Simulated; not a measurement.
# Ti2As2Au2, PBE +U with spin-orbit coupling: a self-consistent calculation at fixed positions

Program: an electronic-structure code (development build), plane waves with its own PAW datasets. The cell is a known structure type with other elements put in, at an estimated volume. It was generated, and needn't be a real material.

## Input

Lengths are in Å, energies in eV and positions fractional. Keys for the starting density, mixing and convergence are left out.

```yaml
crystal:
  lattice:
    - [0.0, 4.910449, 0.0]
    - [3.342484, 0.0, 0.0]
    - [1.671242, 2.455224, -5.984291]
  atoms:
    - { symbol: Ti, position: [0.11847, 0.61847, 0.76306] }
    - { symbol: Ti, position: [0.88153, 0.38153, 0.23694] }
    - { symbol: As, position: [0.25672, 0.0, 0.0] }
    - { symbol: As, position: [0.74328, 0.0, 0.0] }
    - { symbol: Au, position: [0.29073, 0.29073, 0.41854] }
    - { symbol: Au, position: [0.70927, 0.70927, 0.58146] }
kpoints:
  mp_grid: { grid: [4, 6, 3], shift: [0.5, 0.5, 0.5] }
magnetization:
  noncollinear: true
  spin_orbit: true
scf:
  occupations: { method: fermi_dirac, width: 0.0385 }
hamiltonian:
  pseudopotentials: { kind: paw_fr }
  xc: pbe
  hubbard:
    projectors: all-electron-ortho-atomic
    sites: [{ species: Au, l: d, u_eff: 6.5 }]
    double_counting: amf
basis:
  ecutwfc: 420
```

## Result

- Free energy: -41086.9957 eV per cell, -6847.8326 eV per atom (its zero depends on the PAW datasets)
- Energy extrapolated to zero smearing: -41086.9854 eV per cell
- Valence electrons: 92
- k-points at the start of the run: 36
- Spin: spinor wavefunctions, with every site's spin moment under 0.01 μB

Electrons near each atom are the smooth valence density's integral over a sphere (radii in Å: Ti 1.40, As 1.40, Au 1.40). The spheres may overlap, only waves up to 11 Å⁻¹ are summed, and the values aren't ionic charges.

| Atom | Electrons |
|---|---|
| Ti 1 | 11.31 |
| Ti 2 | 11.31 |
| As 3 | 14.51 |
| As 4 | 14.51 |
| Au 5 | 17.94 |
| Au 6 | 17.94 |

Eigenvalues of the Hubbard occupation matrices (spin and orbital together):

- Au 5 5d: 0.93 0.93 0.94 0.94 0.95 0.95 0.97 0.97 0.98 0.98
- Au 6 5d: 0.93 0.93 0.94 0.94 0.95 0.95 0.97 0.97 0.98 0.98

Long-wave Fourier components of the smooth valence density, as its integral over the cell times exp(-iG·r), in electrons:

| h k l | d, Å | Re | Im |
|---|---|---|---|
| 0 0 1 | 5.984 | -0.63 | 0.00 |
| 1 0 1 | 4.543 | 5.20 | 0.00 |
| 1 0 0 | 4.543 | 5.19 | 0.00 |
| 0 1 0 | 3.219 | 3.42 | 0.00 |
| 0 1 1 | 3.219 | 3.42 | 0.00 |
| 1 0 2 | 3.096 | 6.70 | 0.00 |
| 1 0 -1 | 3.096 | 6.70 | 0.00 |
| 0 0 2 | 2.992 | 17.9 | 0.00 |
| 1 1 1 | 2.763 | 7.19 | 0.00 |
| 1 -1 0 | 2.763 | 7.19 | 0.00 |
| 0 1 2 | 2.562 | 39.3 | 0.00 |
| 0 1 -1 | 2.562 | 39.3 | 0.00 |
| 1 1 2 | 2.509 | -18.7 | 0.00 |
| 1 -1 1 | 2.509 | -18.7 | 0.00 |

This state isn't known to be the ground state.
